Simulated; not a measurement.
# KHfSe2, a composed functional with spin-orbit coupling: a self-consistent calculation at fixed positions

Program: an electronic-structure code (development build), plane waves with its own PAW datasets. The cell is a known structure type with other elements put in, then strained and with its atoms displaced. It was generated, and needn't be a real material.

## Input

Lengths are in Å, energies in eV and positions fractional. Keys for the starting density, mixing and convergence are left out.

```yaml
crystal:
  lattice:
    - [2.095718, 3.607921, 0.015527]
    - [-2.119748, 3.621794, 0.022194]
    - [-0.003805, -2.371314, 7.414156]
  atoms:
    - { symbol: K, position: [0.017876, 0.018443, 0.990326] }
    - { symbol: Hf, position: [0.514131, 0.444239, 0.481954] }
    - { symbol: Se, position: [0.2773, 0.227539, 0.7129] }
    - { symbol: Se, position: [0.784563, 0.716887, 0.309173] }
kpoints:
  mp_grid: { grid: [3, 3, 1], shift: [0, 0, 0] }
magnetization:
  noncollinear: true
  spin_orbit: true
scf:
  occupations: { method: gaussian, width: 0.2356 }
hamiltonian:
  pseudopotentials: { kind: paw_fr }
  xc:
    exchange: hjs_pbesol
    correlation: pbesol
    exx: { coeff: 0.17, omega: 0.231 }
basis:
  ecutwfc: 420
```

## Result

The hybrid ran on the mesh above. Its free energy and density were then corrected to a 5×5×3 mesh, by adding the change that a PBEsol run showed between the two meshes.

- Free energy: -28018.9779 eV per cell, -7004.7445 eV per atom (its zero depends on the PAW datasets)
- Valence electrons: 67
- k-points at the start of the run: 5
- Spin: spinor wavefunctions, with every site's spin moment under 0.01 μB

Electrons near each atom are the smooth valence density's integral over a sphere (radii in Å: K 1.40, Hf 1.40, Se 1.40). The spheres may overlap, only waves up to 11 Å⁻¹ are summed, and the values aren't ionic charges.

| Atom | Electrons |
|---|---|
| K 1 | 7.85 |
| Hf 2 | 23.69 |
| Se 3 | 15.05 |
| Se 4 | 15.16 |

Long-wave Fourier components of the smooth valence density, as its integral over the cell times exp(-iG·r), in electrons:

| h k l | d, Å | Re | Im |
|---|---|---|---|
| 0 0 1 | 7.426 | -24.8 | -1.56 |
| 0 0 2 | 3.713 | 4.67 | 7.90 |
| 0 1 0 | 3.608 | -13.0 | -7.44 |
| 1 0 0 | 3.585 | -12.8 | 0.92 |
| 1 1 -1 | 3.562 | -5.86 | -4.10 |
| 0 1 -1 | 3.462 | 2.06 | -2.02 |
| 1 0 -1 | 3.450 | 1.31 | -1.90 |
| 1 1 0 | 3.449 | -0.14 | 4.06 |
| 0 1 1 | 3.065 | 42.0 | 9.80 |
| 1 0 1 | 3.045 | 42.7 | -5.27 |
| 1 1 -2 | 3.018 | 39.8 | 0.99 |
| 1 1 1 | 2.821 | -4.75 | -7.43 |
| 0 1 -2 | 2.814 | 0.01 | 0.66 |
| 1 0 -2 | 2.811 | 0.32 | 3.39 |

This state isn't known to be the ground state.
